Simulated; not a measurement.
# B4F8, PBE: a self-consistent calculation at fixed positions

Program: an electronic-structure code (development build), plane waves with its own PAW datasets. The cell matches entry 1510681 of the Crystallography Open Database, at 1.050 times its volume per atom.

## Input

Lengths are in Å, energies in eV and positions fractional. Keys for the starting density, mixing and convergence are left out.

```yaml
crystal:
  lattice:
    - [5.575409, 0.0, 0.0]
    - [0.0, 6.636423, 0.0]
    - [-1.061564, 0.0, 4.788388]
  atoms:
    - { symbol: B, position: [0.631, 0.063, 0.493] }
    - { symbol: B, position: [0.869, 0.563, 0.007] }
    - { symbol: B, position: [0.369, 0.937, 0.507] }
    - { symbol: B, position: [0.131, 0.437, 0.993] }
    - { symbol: F, position: [0.729, 0.2024, 0.6781] }
    - { symbol: F, position: [0.771, 0.7024, 0.8219] }
    - { symbol: F, position: [0.271, 0.7976, 0.3219] }
    - { symbol: F, position: [0.229, 0.2976, 0.1781] }
    - { symbol: F, position: [0.7494, 0.0344, 0.2824] }
    - { symbol: F, position: [0.7506, 0.5344, 0.2176] }
    - { symbol: F, position: [0.2506, 0.9656, 0.7176] }
    - { symbol: F, position: [0.2494, 0.4656, 0.7824] }
kpoints:
  mp_grid: { grid: [4, 3, 4], shift: [0.0, 0.0, 0.0] }
magnetization:
  spin_polarized: false
scf:
  occupations: { method: fermi_dirac }
  lower_state_search: "off"
hamiltonian:
  pseudopotentials: { kind: paw }
  xc: pbe
basis:
  ecutwfc: 420
```

## Result

- Free energy: -7096.8208 eV per cell, -591.4017 eV per atom (its zero depends on the PAW datasets)
- Energy extrapolated to zero smearing: -7096.8208 eV per cell
- Valence electrons: 68
- k-points at the start of the run: 20
- Spin: not polarised

Electrons near each atom are the smooth valence density's integral over a sphere (radii in Å: B 1.15, F 0.96). The spheres may overlap, only waves up to 11 Å⁻¹ are summed, and the values aren't ionic charges.

| Atom | Electrons |
|---|---|
| B 1 | 4.98 |
| B 2 | 4.98 |
| B 3 | 4.98 |
| B 4 | 4.98 |
| F 5 | 6.83 |
| F 6 | 6.83 |
| F 7 | 6.83 |
| F 8 | 6.83 |
| F 9 | 6.81 |
| F 10 | 6.81 |
| F 11 | 6.81 |
| F 12 | 6.81 |

Long-wave Fourier components of the smooth valence density, as its integral over the cell times exp(-iG·r), in electrons:

| h k l | d, Å | Re | Im |
|---|---|---|---|
| 1 1 0 | 4.209 | -5.72 | 0.00 |
| 1 -1 0 | 4.209 | -5.72 | 0.00 |
| 1 0 -1 | 4.057 | 3.69 | 0.00 |
| 0 1 1 | 3.883 | -13.9 | 0.00 |
| 0 1 -1 | 3.883 | -13.9 | 0.00 |
| 1 1 -1 | 3.461 | -9.47 | 0.00 |
| 1 -1 -1 | 3.461 | 9.47 | 0.00 |
| 0 2 0 | 3.318 | 5.96 | 0.00 |
| 1 0 1 | 3.262 | 7.38 | 0.00 |
| 1 1 1 | 2.928 | -13.5 | 0.00 |
| 1 -1 1 | 2.928 | 13.5 | 0.00 |
| 1 2 0 | 2.833 | 22.8 | 0.00 |
| 1 -2 0 | 2.833 | -22.8 | 0.00 |
| 0 2 1 | 2.727 | 2.05 | 0.00 |

This state isn't known to be the ground state.
